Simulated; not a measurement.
# Ba2Al2Ge2H2, PBE: a self-consistent calculation at fixed positions

Program: an electronic-structure code (development build), plane waves with its own PAW datasets. The cell is strained, with displaced atoms. It was generated, and needn't be a real material.

## Input

Lengths are in Å, energies in eV and positions fractional. Keys for the starting density, mixing and convergence are left out.

```yaml
crystal:
  lattice:
    - [6.877968, 3.856188, -0.202947]
    - [-2.15141, 3.611543, -0.094777]
    - [-0.06493, -0.168871, 5.365062]
  atoms:
    - { symbol: Ba, position: [0.993428, 0.006835, 0.99056] }
    - { symbol: Ba, position: [0.499097, 0.497454, 0.009983] }
    - { symbol: Al, position: [0.328261, 0.010604, 0.536387] }
    - { symbol: Al, position: [0.835965, 0.508595, 0.501701] }
    - { symbol: Ge, position: [0.16223, 0.463096, 0.460806] }
    - { symbol: Ge, position: [0.659046, 0.95776, 0.465416] }
    - { symbol: H, position: [0.342048, 0.980506, 0.877809] }
    - { symbol: H, position: [0.842412, 0.482055, 0.866338] }
kpoints:
  mp_grid: { grid: [3, 4, 4], shift: [0.5, 0.0, 0.5] }
magnetization:
  spin_polarized: false
scf:
  occupations: { method: fermi_dirac }
  lower_state_search: "off"
hamiltonian:
  pseudopotentials: { kind: paw }
  xc: pbe
basis:
  ecutwfc: 420
```

## Result

- Free energy: -21599.1552 eV per cell, -2699.8944 eV per atom (its zero depends on the PAW datasets)
- Energy extrapolated to zero smearing: -21599.1449 eV per cell
- Valence electrons: 56
- k-points at the start of the run: 24
- Spin: not polarised

Electrons near each atom are the smooth valence density's integral over a sphere (radii in Å: Ba 1.40, Al 1.40, Ge 1.40, H 0.66). The spheres may overlap, only waves up to 11 Å⁻¹ are summed, and the values aren't ionic charges.

| Atom | Electrons |
|---|---|
| Ba 1 | 7.40 |
| Ba 2 | 7.39 |
| Al 3 | 2.12 |
| Al 4 | 2.07 |
| Ge 5 | 13.06 |
| Ge 6 | 13.03 |
| H 7 | 0.67 |
| H 8 | 0.65 |

Long-wave Fourier components of the smooth valence density, as its integral over the cell times exp(-iG·r), in electrons:

| h k l | d, Å | Re | Im |
|---|---|---|---|
| 1 0 0 | 7.874 | -0.12 | 0.11 |
| 0 0 1 | 5.356 | -12.6 | -3.92 |
| 1 0 -1 | 4.541 | 0.23 | -0.26 |
| 1 0 1 | 4.324 | 0.03 | 0.70 |
| 0 1 0 | 4.199 | -0.11 | 0.04 |
| 2 0 0 | 3.937 | -1.38 | -16.2 |
| 1 -1 0 | 3.749 | 0.88 | 18.1 |
| 1 1 0 | 3.663 | -8.13 | 11.9 |
| 0 1 -1 | 3.379 | 0.05 | -1.50 |
| 2 0 -1 | 3.255 | 22.2 | 16.7 |
| 0 1 1 | 3.235 | 0.08 | 0.32 |
| 1 1 -1 | 3.117 | 17.1 | -16.0 |
| 2 0 1 | 3.095 | 10.4 | 19.2 |
| 1 -1 1 | 3.093 | 18.2 | -17.3 |

This state isn't known to be the ground state.
